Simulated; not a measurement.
# Ag2Cd4Ga2S8, PBE: a self-consistent calculation at fixed positions

Program: an electronic-structure code (development build), plane waves with its own PAW datasets. The cell is a slab in vacuum. It was generated, and needn't be a real material.

## Input

Lengths are in Å, energies in eV and positions fractional. Keys for the starting density, mixing and convergence are left out.

```yaml
crystal:
  lattice:
    - [6.544407, 0.0, 0.0]
    - [0.034665, 8.257581, 0.0]
    - [0.0, 0.0, 17.753261]
  atoms:
    - { symbol: Ag, position: [0.492453, 0.99723, 0.128884] }
    - { symbol: Ag, position: [0.97503, 0.481448, 0.257093] }
    - { symbol: Cd, position: [0.473298, 0.245751, 0.320965] }
    - { symbol: Cd, position: [0.012055, 0.248199, 0.061107] }
    - { symbol: Cd, position: [0.479224, 0.740332, 0.319426] }
    - { symbol: Cd, position: [0.998994, 0.750241, 0.061942] }
    - { symbol: Ga, position: [0.509691, 0.503966, 0.131398] }
    - { symbol: Ga, position: [0.985991, 0.007353, 0.262842] }
    - { symbol: S, position: [0.389842, 0.27995, 0.066677] }
    - { symbol: S, position: [0.853207, 0.242075, 0.319598] }
    - { symbol: S, position: [0.385729, 0.745887, 0.067311] }
    - { symbol: S, position: [0.857803, 0.754464, 0.322241] }
    - { symbol: S, position: [0.356732, 0.993311, 0.260598] }
    - { symbol: S, position: [0.838597, 0.483172, 0.119068] }
    - { symbol: S, position: [0.37679, 0.492627, 0.243116] }
    - { symbol: S, position: [0.887816, 0.97905, 0.141949] }
kpoints:
  mp_grid: { grid: [3, 2, 1], shift: [0.0, 0.0, 0.0] }
magnetization:
  spin_polarized: false
scf:
  occupations: { method: fermi_dirac }
  lower_state_search: "off"
hamiltonian:
  pseudopotentials: { kind: paw }
  xc: pbe
basis:
  ecutwfc: 420
```

## Result

- Free energy: -62986.1099 eV per cell, -3936.6319 eV per atom (its zero depends on the PAW datasets)
- Energy extrapolated to zero smearing: -62986.1018 eV per cell
- Valence electrons: 192
- k-points at the start of the run: 4
- Spin: not polarised

Electrons near each atom are the smooth valence density's integral over a sphere (radii in Å: Ag 1.40, Cd 1.40, Ga 1.40, S 1.32). The spheres may overlap, only waves up to 11 Å⁻¹ are summed, and the values aren't ionic charges.

| Atom | Electrons |
|---|---|
| Ag 1 | 18.05 |
| Ag 2 | 18.05 |
| Cd 3 | 18.70 |
| Cd 4 | 18.64 |
| Cd 5 | 18.70 |
| Cd 6 | 18.65 |
| Ga 7 | 12.41 |
| Ga 8 | 12.06 |
| S 9 | 5.29 |
| S 10 | 5.34 |
| S 11 | 5.28 |
| S 12 | 5.24 |
| S 13 | 5.38 |
| S 14 | 5.43 |
| S 15 | 5.44 |
| S 16 | 5.36 |

Long-wave Fourier components of the smooth valence density, as the integral over the cell of the density times exp(-iG·r), in electrons:

| h k l | d, Å | Re | Im |
|---|---|---|---|
| 0 0 1 | 17.753 | 53.0 | -141 |
| 0 0 2 | 8.877 | -40.2 | -34.2 |
| 0 1 0 | 8.258 | -1.04 | -1.79 |
| 0 1 1 | 7.487 | 0.04 | 2.28 |
| 0 1 -1 | 7.487 | 3.69 | -0.98 |
| 1 0 0 | 6.544 | -1.64 | -1.42 |
| 1 0 1 | 6.140 | 21.9 | 6.68 |
| 1 0 -1 | 6.140 | 20.0 | -13.8 |
| 0 1 2 | 6.046 | 4.94 | -1.36 |
| 0 1 -2 | 6.046 | 2.49 | 5.50 |
| 0 0 3 | 5.918 | 37.0 | -17.5 |
| 1 0 2 | 5.268 | 17.1 | -19.0 |
| 1 0 -2 | 5.268 | 18.5 | 12.2 |
| 1 1 0 | 5.139 | -8.41 | -5.91 |

This state isn't known to be the ground state.
